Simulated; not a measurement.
# Lu2As4Cu2, PBE: a self-consistent calculation at fixed positions

Program: an electronic-structure code (development build), plane waves with its own PAW datasets. The cell is a known structure type with other elements put in, then strained and with its atoms displaced. It was generated, and needn't be a real material.

## Input

Lengths are in Å, energies in eV and positions fractional. Keys for the starting density, mixing and convergence are left out.

```yaml
crystal:
  lattice:
    - [3.714386, -0.055826, -0.036833]
    - [-0.055826, 3.805545, -0.043096]
    - [-0.093486, -0.109381, 9.717782]
  atoms:
    - { symbol: Lu, position: [0.241086, 0.26209, 0.239958] }
    - { symbol: Lu, position: [0.747732, 0.746717, 0.76409] }
    - { symbol: As, position: [0.726576, 0.242731, 0.997816] }
    - { symbol: As, position: [0.229981, 0.738577, 0.991687] }
    - { symbol: As, position: [0.767172, 0.75648, 0.342727] }
    - { symbol: As, position: [0.251114, 0.259569, 0.667911] }
    - { symbol: Cu, position: [0.764138, 0.263277, 0.501549] }
    - { symbol: Cu, position: [0.245329, 0.755953, 0.502201] }
kpoints:
  mp_grid: { grid: [5, 5, 2], shift: [0.0, 0.0, 0.0] }
magnetization:
  spin_polarized: false
scf:
  occupations: { method: fermi_dirac }
  lower_state_search: "off"
hamiltonian:
  pseudopotentials: { kind: paw }
  xc: pbe
basis:
  ecutwfc: 420
```

## Result

- Free energy: -62145.1391 eV per cell, -7768.1424 eV per atom (its zero depends on the PAW datasets)
- Energy extrapolated to zero smearing: -62145.0971 eV per cell
- Valence electrons: 148
- k-points at the start of the run: 26
- Spin: not polarised

Electrons near each atom are the smooth valence density's integral over a sphere (radii in Å: Lu 1.40, As 1.40, Cu 1.40). The spheres may overlap, only waves up to 11 Å⁻¹ are summed, and the values aren't ionic charges.

| Atom | Electrons |
|---|---|
| Lu 1 | 22.98 |
| Lu 2 | 23.05 |
| As 3 | 14.20 |
| As 4 | 14.20 |
| As 5 | 14.47 |
| As 6 | 14.44 |
| Cu 7 | 18.92 |
| Cu 8 | 18.94 |

Long-wave Fourier components of the smooth valence density, as its integral over the cell times exp(-iG·r), in electrons:

| h k l | d, Å | Re | Im |
|---|---|---|---|
| 0 0 1 | 9.714 | -19.6 | 1.84 |
| 0 0 2 | 4.857 | 5.78 | 2.70 |
| 0 1 0 | 3.804 | -3.15 | 0.12 |
| 1 0 0 | 3.713 | 3.59 | -0.10 |
| 0 1 -1 | 3.570 | 19.3 | -0.25 |
| 0 1 1 | 3.514 | -18.4 | -0.18 |
| 1 0 -1 | 3.491 | 15.1 | 2.24 |
| 1 0 1 | 3.445 | -20.3 | -2.36 |
| 0 0 3 | 3.238 | 3.68 | 1.31 |
| 0 1 -2 | 3.029 | 24.8 | 0.28 |
| 1 0 -2 | 2.979 | 22.7 | 0.31 |
| 0 1 2 | 2.962 | -22.7 | 2.17 |
| 1 0 2 | 2.921 | -21.6 | 2.22 |
| 1 -1 0 | 2.698 | 4.39 | -0.43 |

This state isn't known to be the ground state.
